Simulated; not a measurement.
# As2Mn2Rb2, r2SCAN: a self-consistent calculation at fixed positions

Program: an electronic-structure code (development build), plane waves with its own PAW datasets. The cell matches entry 1521904 of the Crystallography Open Database, at 1.050 times its volume per atom.

## Input

Lengths are in Å, energies in eV and positions fractional. Keys for the starting density, mixing and convergence are left out.

```yaml
crystal:
  lattice:
    - [4.471504, 0.0, 0.0]
    - [0.0, 4.471504, 0.0]
    - [0.0, 0.0, 8.195048]
  atoms:
    - { symbol: As, position: [0.0, 0.5, 0.1884] }
    - { symbol: As, position: [0.5, 0.0, 0.8116] }
    - { symbol: Mn, position: [0.0, 0.0, 0.0] }
    - { symbol: Mn, position: [0.5, 0.5, 0.0] }
    - { symbol: Rb, position: [0.0, 0.5, 0.6434] }
    - { symbol: Rb, position: [0.5, 0.0, 0.3566] }
kpoints:
  mp_grid: { grid: [4, 4, 3], shift: [0.5, 0.5, 0.5] }
magnetization:
  spin_polarized: false
scf:
  occupations: { method: methfessel_paxton, width: 0.2489 }
  lower_state_search: "off"
hamiltonian:
  pseudopotentials: { kind: paw }
  xc: r2scan
basis:
  ecutwfc: 500
```

## Result

- Free energy: -24090.5285 eV per cell, -4015.0881 eV per atom (its zero depends on the PAW datasets)
- Energy extrapolated to zero smearing: -24090.5282 eV per cell
- Valence electrons: 78
- k-points at the start of the run: 6
- Spin: not polarised

Electrons near each atom are the smooth valence density's integral over a sphere (radii in Å: As 1.40, Mn 1.40, Rb 1.40). The spheres may overlap, only waves up to 11 Å⁻¹ are summed, and the values aren't ionic charges.

| Atom | Electrons |
|---|---|
| As 1 | 14.01 |
| As 2 | 14.01 |
| Mn 3 | 14.05 |
| Mn 4 | 14.05 |
| Rb 5 | 7.48 |
| Rb 6 | 7.48 |

Long-wave Fourier components of the smooth valence density, as the integral over the cell of the density times exp(-iG·r), in electrons:

| h k l | d, Å | Re | Im |
|---|---|---|---|
| 0 0 1 | 8.195 | 29.4 | 0.00 |
| 0 0 2 | 4.098 | 4.24 | 0.00 |
| 0 1 1 | 3.925 | 0.00 | 13.2 |
| 0 1 -1 | 3.925 | 0.00 | -13.2 |
| 1 0 1 | 3.925 | 0.00 | -13.2 |
| 1 0 -1 | 3.925 | 0.00 | 13.2 |
| 1 1 0 | 3.162 | -8.42 | 0.00 |
| 1 -1 0 | 3.162 | -8.42 | 0.00 |
| 0 1 2 | 3.021 | 0.00 | 22.2 |
| 0 1 -2 | 3.021 | 0.00 | -22.2 |
| 1 0 2 | 3.021 | 0.00 | -22.2 |
| 1 0 -2 | 3.021 | 0.00 | 22.2 |
| 1 1 1 | 2.950 | 18.2 | 0.00 |
| 1 1 -1 | 2.950 | 18.2 | 0.00 |

This state isn't known to be the ground state. Spin polarisation was switched off, and a magnetic state may lie much lower.
